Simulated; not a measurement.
# SnRuF6, r2SCANh: a self-consistent calculation at fixed positions

Program: an electronic-structure code (development build), plane waves with its own PAW datasets. The cell is a known structure type with other elements put in, at an estimated volume. It was generated, and needn't be a real material.

## Input

Lengths are in Å, energies in eV and positions fractional. Keys for the starting density, mixing and convergence are left out.

```yaml
crystal:
  lattice:
    - [2.677218, 4.63707, 0.0]
    - [-2.677218, 4.63707, 0.0]
    - [0.0, -3.09138, 4.663605]
  atoms:
    - { symbol: Sn, position: [0.0, 0.0, 0.0] }
    - { symbol: Ru, position: [0.5, 0.5, 0.5] }
    - { symbol: F, position: [0.421, 0.809, 0.249] }
    - { symbol: F, position: [0.019, 0.421, 0.249] }
    - { symbol: F, position: [0.809, 0.019, 0.249] }
    - { symbol: F, position: [0.579, 0.191, 0.751] }
    - { symbol: F, position: [0.981, 0.579, 0.751] }
    - { symbol: F, position: [0.191, 0.981, 0.751] }
kpoints:
  mp_grid: { grid: [3, 3, 2], shift: [0, 0, 0] }
magnetization:
  spin_polarized: false
scf:
  occupations: { method: fermi_dirac, width: 0.0238 }
hamiltonian:
  pseudopotentials: { kind: paw }
  xc: r2scanh
basis:
  ecutwfc: 500
```

## Result

The hybrid ran on the mesh above. Its free energy and density were then corrected to a 4×4×4 mesh, by adding the change that an r2SCAN run showed between the two meshes.

- Free energy: -16783.9570 eV per cell, -2097.9946 eV per atom (its zero depends on the PAW datasets)
- Valence electrons: 72
- k-points at the start of the run: 10
- Spin: not polarised

Electrons near each atom are the smooth valence density's integral over a sphere (radii in Å: Sn 1.40, Ru 1.40, F 0.96). The spheres may overlap, only waves up to 11 Å⁻¹ are summed, and the values aren't ionic charges.

| Atom | Electrons |
|---|---|
| Sn 1 | 12.47 |
| Ru 2 | 14.17 |
| F 3 | 6.71 |
| F 4 | 6.71 |
| F 5 | 6.71 |
| F 6 | 6.71 |
| F 7 | 6.71 |
| F 8 | 6.71 |

Long-wave Fourier components of the smooth valence density, as its integral over the cell times exp(-iG·r), in electrons:

| h k l | d, Å | Re | Im |
|---|---|---|---|
| 0 0 1 | 4.664 | -1.77 | 0.00 |
| 1 1 -1 | 4.402 | 4.00 | 0.00 |
| 0 1 0 | 4.402 | 4.00 | 0.00 |
| 1 0 0 | 4.402 | 4.00 | 0.00 |
| 1 1 0 | 3.865 | 16.6 | 0.00 |
| 0 1 -1 | 3.865 | 16.6 | 0.00 |
| 1 0 -1 | 3.865 | 16.6 | 0.00 |
| 0 1 1 | 2.792 | 20.0 | 0.00 |
| 1 0 1 | 2.792 | 20.0 | 0.00 |
| 1 1 -2 | 2.792 | 20.0 | 0.00 |
| 1 2 -1 | 2.677 | 2.29 | 0.00 |
| 2 1 -1 | 2.677 | 2.29 | 0.00 |
| 1 -1 0 | 2.677 | 2.29 | 0.00 |
| 0 1 -2 | 2.396 | -5.59 | 0.00 |

This state isn't known to be the ground state.
